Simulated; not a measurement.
# Nb2Te7, PBE: a self-consistent calculation at fixed positions

Program: an electronic-structure code (development build), plane waves with its own PAW datasets. The cell is a crystal's, with a point defect. It was generated, and needn't be a real material.

## Input

Lengths are in Å, energies in eV and positions fractional. Keys for the starting density, mixing and convergence are left out.

```yaml
crystal:
  lattice:
    - [6.397936, 0.094074, -0.078011]
    - [0.094074, 6.665317, 0.016707]
    - [-0.081536, 0.017462, 6.771767]
  atoms:
    - { symbol: Nb, position: [0.001485, 0.991004, 0.231054] }
    - { symbol: Nb, position: [0.990009, 0.99713, 0.736804] }
    - { symbol: Te, position: [0.139495, 0.320599, 0.00536] }
    - { symbol: Te, position: [0.669797, 0.157509, 0.998832] }
    - { symbol: Te, position: [0.866634, 0.670213, 0.002097] }
    - { symbol: Te, position: [0.336384, 0.845484, 0.999626] }
    - { symbol: Te, position: [0.850285, 0.320553, 0.492409] }
    - { symbol: Te, position: [0.141365, 0.676289, 0.491663] }
    - { symbol: Te, position: [0.687235, 0.853902, 0.498224] }
kpoints:
  mp_grid: { grid: [3, 3, 3], shift: [0.0, 0.5, 0.5] }
magnetization:
  spin_polarized: false
scf:
  occupations: { method: fermi_dirac }
  lower_state_search: "off"
hamiltonian:
  pseudopotentials: { kind: paw }
  xc: pbe
basis:
  ecutwfc: 420
```

## Result

- Free energy: -57965.9191 eV per cell, -6440.6577 eV per atom (its zero depends on the PAW datasets)
- Energy extrapolated to zero smearing: -57965.8397 eV per cell
- Valence electrons: 138
- k-points at the start of the run: 14
- Spin: not polarised

Electrons near each atom are the smooth valence density's integral over a sphere (radii in Å: Nb 1.40, Te 1.40). The spheres may overlap, only waves up to 11 Å⁻¹ are summed, and the values aren't ionic charges.

| Atom | Electrons |
|---|---|
| Nb 1 | 11.32 |
| Nb 2 | 11.27 |
| Te 3 | 14.09 |
| Te 4 | 14.07 |
| Te 5 | 14.11 |
| Te 6 | 14.08 |
| Te 7 | 14.06 |
| Te 8 | 14.07 |
| Te 9 | 14.12 |

Long-wave Fourier components of the smooth valence density, as its integral over the cell times exp(-iG·r), in electrons:

| h k l | d, Å | Re | Im |
|---|---|---|---|
| 0 0 1 | 6.770 | 14.5 | -2.06 |
| 0 1 0 | 6.663 | 21.4 | 11.4 |
| 1 0 0 | 6.395 | 37.9 | 13.9 |
| 0 1 1 | 4.762 | 6.65 | -9.43 |
| 0 1 -1 | 4.736 | 5.94 | -11.1 |
| 1 0 -1 | 4.706 | -5.36 | -11.0 |
| 1 1 0 | 4.682 | 5.17 | 4.38 |
| 1 0 1 | 4.593 | -6.96 | -13.1 |
| 1 -1 0 | 4.548 | -14.3 | 9.92 |
| 1 1 -1 | 3.876 | -10.4 | -3.97 |
| 1 1 1 | 3.826 | -11.0 | -3.59 |
| 1 -1 -1 | 3.813 | 3.38 | -10.4 |
| 1 -1 1 | 3.739 | 2.04 | -8.81 |
| 0 0 2 | 3.385 | 57.0 | -1.57 |

This state isn't known to be the ground state.
